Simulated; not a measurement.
# P2Sr2Ag2, RPBE: a self-consistent calculation at fixed positions

Program: an electronic-structure code (development build), plane waves with its own PAW datasets. The cell matches entry 7209350 of the Crystallography Open Database, at 0.987 times its volume per atom.

## Input

Lengths are in Å, energies in eV and positions fractional. Keys for the starting density, mixing and convergence are left out.

```yaml
crystal:
  lattice:
    - [4.389507, 0.0, 0.0]
    - [-2.194754, 3.801429, 0.0]
    - [0.0, 0.0, 8.193614]
  atoms:
    - { symbol: P, position: [0.3333, 0.6667, 0.25] }
    - { symbol: P, position: [0.6666, 0.3333, 0.75] }
    - { symbol: Sr, position: [0.0, 0.0, 0.0] }
    - { symbol: Sr, position: [0.0, 0.0, 0.5] }
    - { symbol: Ag, position: [0.3333, 0.6667, 0.75] }
    - { symbol: Ag, position: [0.6666, 0.3333, 0.25] }
kpoints:
  mp_grid: { grid: [5, 5, 3], shift: [0.0, 0.0, 0.5] }
magnetization:
  spin_polarized: false
scf:
  occupations: { method: fermi_dirac }
  lower_state_search: "off"
hamiltonian:
  pseudopotentials: { kind: paw }
  xc: rpbe
basis:
  ecutwfc: 420
```

## Result

- Free energy: -23821.3228 eV per cell, -3970.2205 eV per atom (its zero depends on the PAW datasets)
- Energy extrapolated to zero smearing: -23821.3178 eV per cell
- Valence electrons: 68
- k-points at the start of the run: 18
- Spin: not polarised

Electrons near each atom are the smooth valence density's integral over a sphere (radii in Å: P 1.39, Sr 1.40, Ag 1.40). The spheres may overlap, only waves up to 11 Å⁻¹ are summed, and the values aren't ionic charges.

| Atom | Electrons |
|---|---|
| P 1 | 4.57 |
| P 2 | 4.57 |
| Sr 3 | 8.05 |
| Sr 4 | 8.05 |
| Ag 5 | 18.22 |
| Ag 6 | 18.22 |

Long-wave Fourier components of the smooth valence density, as its integral over the cell times exp(-iG·r), in electrons:

| h k l | d, Å | Re | Im |
|---|---|---|---|
| 0 0 2 | 4.097 | -23.6 | 0.00 |
| 0 1 0 | 3.801 | -5.58 | 0.00 |
| 1 0 0 | 3.801 | -5.59 | -0.01 |
| 1 -1 0 | 3.801 | -5.59 | -0.01 |
| 0 1 1 | 3.448 | -19.8 | 0.00 |
| 0 1 -1 | 3.448 | 19.8 | 0.00 |
| 1 0 1 | 3.448 | 19.8 | 0.01 |
| 1 0 -1 | 3.448 | -19.8 | -0.01 |
| 1 -1 1 | 3.448 | -19.8 | -0.01 |
| 1 -1 -1 | 3.448 | 19.8 | 0.01 |
| 0 1 2 | 2.787 | 21.8 | 0.00 |
| 0 1 -2 | 2.787 | 21.8 | 0.00 |
| 1 0 2 | 2.787 | 21.8 | 0.00 |
| 1 0 -2 | 2.787 | 21.8 | 0.00 |

This state isn't known to be the ground state.
